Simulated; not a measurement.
# Cu3N, LDA: a self-consistent calculation at fixed positions

Program: an electronic-structure code (development build), plane waves with its own PAW datasets. The cell is strained, with displaced atoms. It was generated, and needn't be a real material.

## Input

Lengths are in Å, energies in eV and positions fractional. Keys for the starting density, mixing and convergence are left out.

```yaml
crystal:
  lattice:
    - [3.878236, 0.002767, 0.021684]
    - [0.002767, 3.874381, -0.001102]
    - [0.021684, -0.001102, 3.903796]
  atoms:
    - { symbol: Cu, position: [0.502192, 0.005591, 0.012198] }
    - { symbol: Cu, position: [0.990135, 0.496002, 0.990002] }
    - { symbol: Cu, position: [0.984256, 0.997153, 0.511326] }
    - { symbol: "N", position: [0.0088, 0.99992, 0.985483] }
kpoints:
  mp_grid: { grid: [5, 5, 5], shift: [0.5, 0.0, 0.0] }
magnetization:
  spin_polarized: false
scf:
  occupations: { method: fermi_dirac, width: 0.0735 }
  lower_state_search: "off"
hamiltonian:
  pseudopotentials: { kind: paw }
  xc: lda
basis:
  ecutwfc: 420
```

## Result

- Free energy: -20039.4895 eV per cell, -5009.8724 eV per atom (its zero depends on the PAW datasets)
- Energy extrapolated to zero smearing: -20039.4894 eV per cell
- Valence electrons: 62
- k-points at the start of the run: 63
- Spin: not polarised

Electrons near each atom are the smooth valence density's integral over a sphere (radii in Å: Cu 1.40, N 1.02). The spheres may overlap, only waves up to 11 Å⁻¹ are summed, and the values aren't ionic charges.

| Atom | Electrons |
|---|---|
| Cu 1 | 18.87 |
| Cu 2 | 18.87 |
| Cu 3 | 18.86 |
| N 4 | 4.99 |

Long-wave Fourier components of the smooth valence density, as its integral over the cell times exp(-iG·r), in electrons:

| h k l | d, Å | Re | Im |
|---|---|---|---|
| 0 0 1 | 3.904 | 19.9 | 1.29 |
| 1 0 0 | 3.878 | 19.8 | 2.58 |
| 0 1 0 | 3.874 | 19.9 | -0.68 |
| 1 0 1 | 2.767 | -10.9 | 2.74 |
| 0 1 -1 | 2.751 | -10.8 | -0.43 |
| 0 1 1 | 2.749 | -10.9 | -1.75 |
| 1 1 0 | 2.743 | -10.9 | 0.92 |
| 1 -1 0 | 2.739 | -10.9 | 0.14 |
| 1 0 -1 | 2.736 | -10.6 | -3.71 |
| 1 1 1 | 2.252 | -34.5 | -0.78 |
| 1 -1 1 | 2.251 | -34.7 | -0.58 |
| 1 1 -1 | 2.236 | -34.4 | -3.32 |
| 1 -1 -1 | 2.233 | -34.4 | -3.13 |
| 0 0 2 | 1.952 | 35.1 | -1.56 |

This state isn't known to be the ground state.
